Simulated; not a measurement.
# Ti2Rh, PBEsol: a self-consistent calculation at fixed positions

Program: an electronic-structure code (development build), plane waves with its own PAW datasets. The cell is a known structure type with other elements put in, at an estimated volume. It was generated, and needn't be a real material.

## Input

Lengths are in Å, energies in eV and positions fractional. Keys for the starting density, mixing and convergence are left out.

```yaml
crystal:
  lattice:
    - [0.0, 2.92296549, 0.0]
    - [2.92296549, 0.0, 0.0]
    - [1.46148275, 1.46148275, -5.24978547]
  atoms:
    - { symbol: Ti, position: [0.34, 0.34, 0.32], spin: 1, spin_axis: [1.0, 0.0, 0.0] }
    - { symbol: Ti, position: [0.66, 0.66, 0.68], spin: 1, spin_axis: [1.0, 0.0, 0.0] }
    - { symbol: Rh, position: [0.0, 0.0, 0.0], spin: 1, spin_axis: [1.0, 0.0, 0.0] }
kpoints:
  mp_grid: { grid: [6, 6, 4], shift: [0.0, 0.0, 0.0] }
magnetization:
  noncollinear: true
  spin_orbit: false
  spin_spiral: { q: [0.5, 0.0, 0.0] }
scf:
  occupations: { method: fermi_dirac, width: 0.0367 }
hamiltonian:
  pseudopotentials: { kind: paw }
  xc: pbesol
basis:
  ecutwfc: 420
```

## Result

- Free energy: -11288.3030 eV per cell, -3762.7677 eV per atom (its zero depends on the PAW datasets)
- Energy extrapolated to zero smearing: -11288.3000 eV per cell
- Valence electrons: 41
- k-points at the start of the run: 76
- Spin: spinor wavefunctions, with every site's spin moment under 0.01 μB

Electrons near each atom are the smooth valence density's integral over a sphere (radii in Å: Ti 1.40, Rh 1.40). The spheres may overlap, only waves up to 11 Å⁻¹ are summed, and the values aren't ionic charges.

| Atom | Electrons |
|---|---|
| Ti 1 | 11.14 |
| Ti 2 | 11.14 |
| Rh 3 | 16.47 |

Long-wave Fourier components of the smooth valence density, as its integral over the cell times exp(-iG·r), in electrons:

| h k l | d, Å | Re | Im |
|---|---|---|---|
| 0 0 1 | 5.250 | 5.94 | 0.00 |
| 0 1 1 | 2.816 | 2.70 | 0.00 |
| 1 0 1 | 2.816 | 2.69 | 0.00 |
| 0 1 0 | 2.816 | 2.70 | 0.00 |
| 1 0 0 | 2.816 | 2.69 | 0.00 |
| 0 0 2 | 2.625 | 1.23 | 0.00 |
| 0 1 2 | 2.244 | 18.7 | 0.00 |
| 0 1 -1 | 2.244 | 18.7 | 0.00 |
| 1 0 2 | 2.244 | 18.7 | 0.00 |
| 1 0 -1 | 2.244 | 18.7 | 0.00 |
| 1 1 1 | 2.067 | 16.9 | 0.00 |
| 1 -1 0 | 2.067 | 16.9 | 0.00 |
| 1 1 0 | 1.923 | 2.39 | 0.00 |
| 1 1 2 | 1.923 | 2.38 | 0.00 |

This state isn't known to be the ground state.
